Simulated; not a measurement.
# Ca2Rh2Sn2, r2SCAN: a self-consistent calculation at fixed positions

Program: an electronic-structure code (development build), plane waves with its own PAW datasets. The cell is a known structure type with other elements put in, at an estimated volume. It was generated, and needn't be a real material.

## Input

Lengths are in Å, energies in eV and positions fractional. Keys for the starting density, mixing and convergence are left out.

```yaml
crystal:
  lattice:
    - [4.614878, 0.0, 0.0]
    - [-2.307439, 3.996603, 0.0]
    - [0.0, 0.0, 7.562253]
  atoms:
    - { symbol: Ca, position: [0.0, 0.0, 0.247] }
    - { symbol: Ca, position: [0.0, 0.0, 0.747] }
    - { symbol: Rh, position: [0.3333, 0.6667, 0.0518] }
    - { symbol: Rh, position: [0.6666, 0.3333, 0.5518] }
    - { symbol: Sn, position: [0.3333, 0.6667, 0.467] }
    - { symbol: Sn, position: [0.6666, 0.3333, 0.967] }
kpoints:
  mp_grid: { grid: [5, 5, 3], shift: [0.0, 0.0, 0.0] }
magnetization:
  spin_polarized: false
scf:
  occupations: { method: fermi_dirac }
  lower_state_search: "off"
hamiltonian:
  pseudopotentials: { kind: paw }
  xc: r2scan
basis:
  ecutwfc: 500
```

## Result

- Free energy: -28554.6496 eV per cell, -4759.1083 eV per atom (its zero depends on the PAW datasets)
- Energy extrapolated to zero smearing: -28554.5699 eV per cell
- Valence electrons: 82
- k-points at the start of the run: 24
- Spin: not polarised

Electrons near each atom are the smooth valence density's integral over a sphere (radii in Å: Ca 1.40, Rh 1.40, Sn 1.40). The spheres may overlap, only waves up to 11 Å⁻¹ are summed, and the values aren't ionic charges.

| Atom | Electrons |
|---|---|
| Ca 1 | 8.47 |
| Ca 2 | 8.47 |
| Rh 3 | 16.20 |
| Rh 4 | 16.20 |
| Sn 5 | 12.32 |
| Sn 6 | 12.32 |

Long-wave Fourier components of the smooth valence density, as its integral over the cell times exp(-iG·r), in electrons:

| h k l | d, Å | Re | Im |
|---|---|---|---|
| 0 1 0 | 3.997 | -9.37 | 0.00 |
| 1 0 0 | 3.997 | -9.38 | -0.01 |
| 1 -1 0 | 3.997 | -9.38 | -0.01 |
| 0 0 2 | 3.781 | 24.6 | -8.06 |
| 0 1 1 | 3.534 | 10.1 | 4.23 |
| 0 1 -1 | 3.534 | -10.1 | 4.23 |
| 1 0 1 | 3.534 | -10.1 | -4.24 |
| 1 0 -1 | 3.534 | 10.1 | -4.23 |
| 1 -1 1 | 3.534 | 10.1 | 4.24 |
| 1 -1 -1 | 3.534 | -10.1 | 4.23 |
| 0 1 2 | 2.747 | -25.0 | 2.57 |
| 0 1 -2 | 2.747 | -25.0 | -2.57 |
| 1 0 2 | 2.747 | -25.1 | 2.57 |
| 1 0 -2 | 2.747 | -25.1 | -2.58 |

This state isn't known to be the ground state.
